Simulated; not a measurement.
# Si2SrPt2, PBE: a self-consistent calculation at fixed positions

Program: an electronic-structure code (development build), plane waves with its own PAW datasets. The cell is a known structure type with other elements put in, at an estimated volume. It was generated, and needn't be a real material.

## Input

Lengths are in Å, energies in eV and positions fractional. Keys for the starting density, mixing and convergence are left out.

```yaml
crystal:
  lattice:
    - [0.0, 4.393251, 0.0]
    - [4.393251, 0.0, 0.0]
    - [2.196626, 2.196626, -5.033382]
  atoms:
    - { symbol: Si, position: [0.375, 0.375, 0.25] }
    - { symbol: Si, position: [0.625, 0.625, 0.75] }
    - { symbol: Sr, position: [0.0, 0.0, 0.0] }
    - { symbol: Pt, position: [0.75, 0.25, 0.5] }
    - { symbol: Pt, position: [0.25, 0.75, 0.5] }
kpoints:
  mp_grid: { grid: [5, 5, 4], shift: [0.0, 0.0, 0.5] }
magnetization:
  spin_polarized: false
scf:
  occupations: { method: fermi_dirac }
  lower_state_search: "off"
hamiltonian:
  pseudopotentials: { kind: paw }
  xc: pbe
basis:
  ecutwfc: 420
```

## Result

- Free energy: -29866.0892 eV per cell, -5973.2178 eV per atom (its zero depends on the PAW datasets)
- Energy extrapolated to zero smearing: -29866.0425 eV per cell
- Valence electrons: 54
- k-points at the start of the run: 30
- Spin: not polarised

Electrons near each atom are the smooth valence density's integral over a sphere (radii in Å: Si 1.40, Sr 1.40, Pt 1.40). The spheres may overlap, only waves up to 11 Å⁻¹ are summed, and the values aren't ionic charges.

| Atom | Electrons |
|---|---|
| Si 1 | 3.49 |
| Si 2 | 3.49 |
| Sr 3 | 8.08 |
| Pt 4 | 17.04 |
| Pt 5 | 17.04 |

Long-wave Fourier components of the smooth valence density, as its integral over the cell times exp(-iG·r), in electrons:

| h k l | d, Å | Re | Im |
|---|---|---|---|
| 0 0 1 | 5.033 | -22.5 | 0.00 |
| 0 1 0 | 4.027 | 3.43 | 0.00 |
| 0 1 1 | 4.027 | 3.43 | 0.00 |
| 1 0 0 | 4.027 | 3.43 | 0.00 |
| 1 0 1 | 4.027 | 3.43 | 0.00 |
| 1 1 1 | 3.107 | -15.3 | 0.00 |
| 1 -1 0 | 3.107 | -15.3 | 0.00 |
| 0 1 2 | 2.667 | 4.89 | 0.00 |
| 0 1 -1 | 2.667 | 4.89 | 0.00 |
| 1 0 2 | 2.667 | 4.89 | 0.00 |
| 1 0 -1 | 2.667 | 4.89 | 0.00 |
| 1 1 0 | 2.644 | 22.9 | 0.00 |
| 1 1 2 | 2.644 | 22.9 | 0.00 |
| 1 -1 1 | 2.644 | 22.9 | 0.00 |

This state isn't known to be the ground state.
